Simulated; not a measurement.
# Eu2Os3B5, BLYP: a self-consistent calculation at fixed positions

Program: an electronic-structure code (development build), plane waves with its own PAW datasets. The cell is strained, with displaced atoms. It was generated, and needn't be a real material.

## Input

Lengths are in Å, energies in eV and positions fractional. Keys for the starting density, mixing and convergence are left out.

```yaml
crystal:
  lattice:
    - [-0.024933, 4.092831, -0.082456]
    - [0.570707, -2.15797, 5.364873]
    - [6.850982, -2.087021, -0.094782]
  atoms:
    - { symbol: Eu, position: [0.046953, 0.437213, 0.23012] }
    - { symbol: Eu, position: [0.374071, 0.558794, 0.767784] }
    - { symbol: Os, position: [0.860708, 0.865559, 0.403819] }
    - { symbol: Os, position: [0.610515, 0.138671, 0.597523] }
    - { symbol: B, position: [0.473964, 0.065666, 0.881071] }
    - { symbol: B, position: [0.531343, 0.932971, 0.123742] }
    - { symbol: Os, position: [0.99695, 0.997127, 0.005652] }
    - { symbol: B, position: [0.74002, 0.495131, 0.501334] }
    - { symbol: B, position: [0.350307, 0.97837, 0.310072] }
    - { symbol: B, position: [0.058046, 0.021693, 0.686564] }
kpoints:
  mp_grid: { grid: [5, 4, 3], shift: [0.0, 0.5, 0.5] }
magnetization:
  spin_polarized: false
scf:
  occupations: { method: fermi_dirac }
  lower_state_search: "off"
hamiltonian:
  pseudopotentials: { kind: paw }
  xc: blyp
basis:
  ecutwfc: 420
```

## Result

- Free energy: -52576.5959 eV per cell, -5257.6596 eV per atom (its zero depends on the PAW datasets)
- Energy extrapolated to zero smearing: -52576.1633 eV per cell
- Valence electrons: 97
- k-points at the start of the run: 30
- Spin: not polarised

Electrons near each atom are the smooth valence density's integral over a sphere (radii in Å: Eu 1.40, Os 1.40, B 1.15). The spheres may overlap, only waves up to 11 Å⁻¹ are summed, and the values aren't ionic charges.

| Atom | Electrons |
|---|---|
| Eu 1 | 14.77 |
| Eu 2 | 14.78 |
| Os 3 | 15.24 |
| Os 4 | 15.27 |
| B 5 | 3.20 |
| B 6 | 3.30 |
| Os 7 | 15.08 |
| B 8 | 3.18 |
| B 9 | 3.14 |
| B 10 | 3.15 |

Long-wave Fourier components of the smooth valence density, as its integral over the cell times exp(-iG·r), in electrons:

| h k l | d, Å | Re | Im |
|---|---|---|---|
| 0 0 1 | 6.815 | -6.51 | -0.44 |
| 0 1 0 | 5.330 | 11.6 | -0.36 |
| 0 1 1 | 4.381 | 2.78 | -0.41 |
| 0 1 -1 | 4.037 | -2.96 | 1.00 |
| 1 -1 -1 | 3.762 | 9.15 | 2.74 |
| 1 -1 0 | 3.687 | 4.47 | 12.5 |
| 1 0 0 | 3.652 | 9.34 | 4.01 |
| 1 0 -1 | 3.611 | 4.55 | 10.4 |
| 0 0 2 | 3.408 | -4.01 | -1.17 |
| 1 -1 -2 | 3.004 | 12.6 | -33.0 |
| 0 1 2 | 2.987 | 13.5 | 0.01 |
| 1 0 1 | 2.933 | 12.4 | -33.1 |
| 1 -1 1 | 2.893 | 5.24 | 7.31 |
| 1 0 -2 | 2.869 | 4.98 | 10.1 |

This state isn't known to be the ground state.
